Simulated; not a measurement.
# Pb3Y, PBE: a self-consistent calculation at fixed positions

Program: an electronic-structure code (development build), plane waves with its own PAW datasets. The cell is a known structure type with other elements put in, at an estimated volume. It was generated, and needn't be a real material.

## Input

Lengths are in Å, energies in eV and positions fractional. Keys for the starting density, mixing and convergence are left out.

```yaml
crystal:
  lattice:
    - [4.762482, 0.0, 0.0]
    - [0.0, 4.762482, 0.0]
    - [0.0, 0.0, 4.762482]
  atoms:
    - { symbol: Pb, position: [0.0, 0.5, 0.5] }
    - { symbol: Pb, position: [0.5, 0.0, 0.5] }
    - { symbol: Pb, position: [0.5, 0.5, 0.0] }
    - { symbol: "Y", position: [0.0, 0.0, 0.0] }
kpoints:
  mp_grid: { grid: [4, 4, 4], shift: [0.5, 0.5, 0.5] }
magnetization:
  spin_polarized: false
scf:
  occupations: { method: fermi_dirac, width: 0.1064 }
  lower_state_search: "off"
hamiltonian:
  pseudopotentials: { kind: paw }
  xc: pbe
basis:
  ecutwfc: 420
```

## Result

- Free energy: -39569.0410 eV per cell, -9892.2603 eV per atom (its zero depends on the PAW datasets)
- Energy extrapolated to zero smearing: -39568.9926 eV per cell
- Valence electrons: 53
- k-points at the start of the run: 4
- Spin: not polarised

Electrons near each atom are the smooth valence density's integral over a sphere (radii in Å: Pb 1.40, Y 1.40). The spheres may overlap, only waves up to 11 Å⁻¹ are summed, and the values aren't ionic charges.

| Atom | Electrons |
|---|---|
| Pb 1 | 12.10 |
| Pb 2 | 12.10 |
| Pb 3 | 12.10 |
| Y 4 | 8.85 |

Long-wave Fourier components of the smooth valence density, as its integral over the cell times exp(-iG·r), in electrons:

| h k l | d, Å | Re | Im |
|---|---|---|---|
| 0 0 1 | 4.763 | -2.83 | 0.00 |
| 0 1 0 | 4.763 | -2.83 | 0.00 |
| 1 0 0 | 4.763 | -2.83 | 0.00 |
| 0 1 1 | 3.368 | -2.54 | 0.00 |
| 0 1 -1 | 3.368 | -2.54 | 0.00 |
| 1 0 1 | 3.368 | -2.54 | 0.00 |
| 1 0 -1 | 3.368 | -2.54 | 0.00 |
| 1 1 0 | 3.368 | -2.54 | 0.00 |
| 1 -1 0 | 3.368 | -2.54 | 0.00 |
| 1 1 1 | 2.750 | 25.0 | 0.00 |
| 1 1 -1 | 2.750 | 25.0 | 0.00 |
| 1 -1 1 | 2.750 | 25.0 | 0.00 |
| 1 -1 -1 | 2.750 | 25.0 | 0.00 |
| 0 0 2 | 2.381 | 20.7 | 0.00 |

This state isn't known to be the ground state.
